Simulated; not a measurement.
# H2Se, a composed functional: a self-consistent calculation at fixed positions

Program: an electronic-structure code (development build), plane waves with its own PAW datasets. The cell is a known structure type with other elements put in, at an estimated volume. It was generated, and needn't be a real material.

## Input

Lengths are in Å, energies in eV and positions fractional. Keys for the starting density, mixing and convergence are left out.

```yaml
crystal:
  lattice:
    - [0.0, 3.064661, 3.064661]
    - [3.064661, 0.0, 3.064661]
    - [3.064661, 3.064661, 0.0]
  atoms:
    - { symbol: H, position: [0.25, 0.25, 0.25] }
    - { symbol: H, position: [0.75, 0.75, 0.75] }
    - { symbol: Se, position: [0.0, 0.0, 0.0] }
kpoints:
  mp_grid: { grid: [3, 3, 3], shift: [0, 0, 0] }
magnetization:
  spin_polarized: false
scf:
  occupations: { method: gaussian, width: 0.0105 }
hamiltonian:
  pseudopotentials: { kind: paw }
  xc:
    exchange: pbe
    correlation: pbe
    exx: [{ coeff: 0.19, omega: 0.411 }, { coeff: 0.08 }]
basis:
  ecutwfc: 420
```

## Result

The hybrid ran on the mesh above. Its free energy and density were then corrected to a 5×5×5 mesh, by adding the change that a PBE run showed between the two meshes.

- Free energy: -5496.8675 eV per cell, -1832.2892 eV per atom (its zero depends on the PAW datasets)
- Valence electrons: 18
- k-points at the start of the run: 4
- Spin: not polarised

Electrons near each atom are the smooth valence density's integral over a sphere (radii in Å: H 0.66, Se 1.40). The spheres may overlap, only waves up to 11 Å⁻¹ are summed, and the values aren't ionic charges.

| Atom | Electrons |
|---|---|
| H 1 | 0.36 |
| H 2 | 0.36 |
| Se 3 | 14.50 |

Long-wave Fourier components of the smooth valence density, as its integral over the cell times exp(-iG·r), in electrons:

| h k l | d, Å | Re | Im |
|---|---|---|---|
| 0 1 0 | 3.539 | 11.8 | 0.00 |
| 1 0 0 | 3.539 | 11.8 | 0.00 |
| 0 0 1 | 3.539 | 11.8 | 0.00 |
| 1 1 1 | 3.539 | 11.8 | 0.00 |
| 0 1 1 | 3.065 | 9.87 | 0.00 |
| 1 0 1 | 3.065 | 9.87 | 0.00 |
| 1 1 0 | 3.065 | 9.87 | 0.00 |
| 0 1 -1 | 2.167 | 8.97 | 0.00 |
| 1 0 -1 | 2.167 | 8.97 | 0.00 |
| 1 1 2 | 2.167 | 8.97 | 0.00 |
| 1 2 1 | 2.167 | 8.97 | 0.00 |
| 1 -1 0 | 2.167 | 8.97 | 0.00 |
| 2 1 1 | 2.167 | 8.97 | 0.00 |
| 0 1 2 | 1.848 | 7.17 | 0.00 |

A later search on this cell and these settings reached a state 16 meV per atom lower, so the state above isn't the ground state.
